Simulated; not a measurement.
# CuSbS2, HSE06: a self-consistent calculation at fixed positions

Program: an electronic-structure code (development build), plane waves with its own PAW datasets. The cell is a known structure type with other elements put in, at an estimated volume. It was generated, and needn't be a real material.

## Input

Lengths are in Å, energies in eV and positions fractional. Keys for the starting density, mixing and convergence are left out.

```yaml
crystal:
  lattice:
    - [0.0, 3.64082618, 0.0]
    - [3.49059826, -1.82041359, 0.0]
    - [1.87685661, 0.0, -7.20533948]
  atoms:
    - { symbol: Cu, position: [0.5, 0.0, 0.5], spin: 1.0 }
    - { symbol: Sb, position: [0.0, 0.0, 0.0], spin: 0.0 }
    - { symbol: S, position: [0.416, 0.832, 0.857], spin: 0.0 }
    - { symbol: S, position: [0.584, 0.168, 0.143], spin: 0.0 }
kpoints:
  mp_grid: { grid: [3, 3, 2], shift: [0, 0, 0] }
magnetization:
  spin_polarized: true
scf:
  occupations: { method: fermi_dirac }
hamiltonian:
  pseudopotentials: { kind: paw }
  xc: hse06
basis:
  ecutwfc: 420
```

## Result

The hybrid ran on the mesh above. Its free energy and density were then corrected to a 6×5×3 mesh, by adding the change that a PBE run showed between the two meshes.

- Free energy: -14913.5091 eV per cell, -3728.3773 eV per atom (its zero depends on the PAW datasets)
- Valence electrons: 46
- k-points at the start of the run: 8
- Spin: collinear, with every site's spin moment under 0.01 μB

Electrons near each atom are the smooth valence density's integral over a sphere (radii in Å: Cu 1.40, Sb 1.40, S 1.32). The spheres may overlap, only waves up to 11 Å⁻¹ are summed, and the values aren't ionic charges.

| Atom | Electrons |
|---|---|
| Cu 1 | 18.02 |
| Sb 2 | 13.72 |
| S 3 | 5.71 |
| S 4 | 5.71 |

Long-wave Fourier components of the smooth valence density, as the integral over the cell of the density times exp(-iG·r), in electrons:

| h k l | d, Å | Re | Im |
|---|---|---|---|
| 0 0 1 | 7.205 | 1.84 | 0.00 |
| 0 0 2 | 3.603 | 24.2 | 0.00 |
| 0 1 1 | 3.406 | -7.98 | 0.00 |
| 0 1 0 | 3.378 | 28.1 | 0.00 |
| 1 0 0 | 3.205 | -10.9 | 0.00 |
| 1 -1 0 | 3.205 | -10.9 | 0.00 |
| 1 0 1 | 3.068 | 22.9 | 0.00 |
| 1 -1 -1 | 3.068 | 22.9 | 0.00 |
| 0 1 2 | 2.848 | 18.3 | 0.00 |
| 1 0 -1 | 2.806 | 18.2 | 0.00 |
| 1 -1 1 | 2.806 | 18.2 | 0.00 |
| 0 1 -1 | 2.799 | -1.30 | 0.00 |
| 1 0 2 | 2.551 | -3.23 | 0.00 |
| 1 -1 -2 | 2.551 | -3.23 | 0.00 |

This state isn't known to be the ground state.
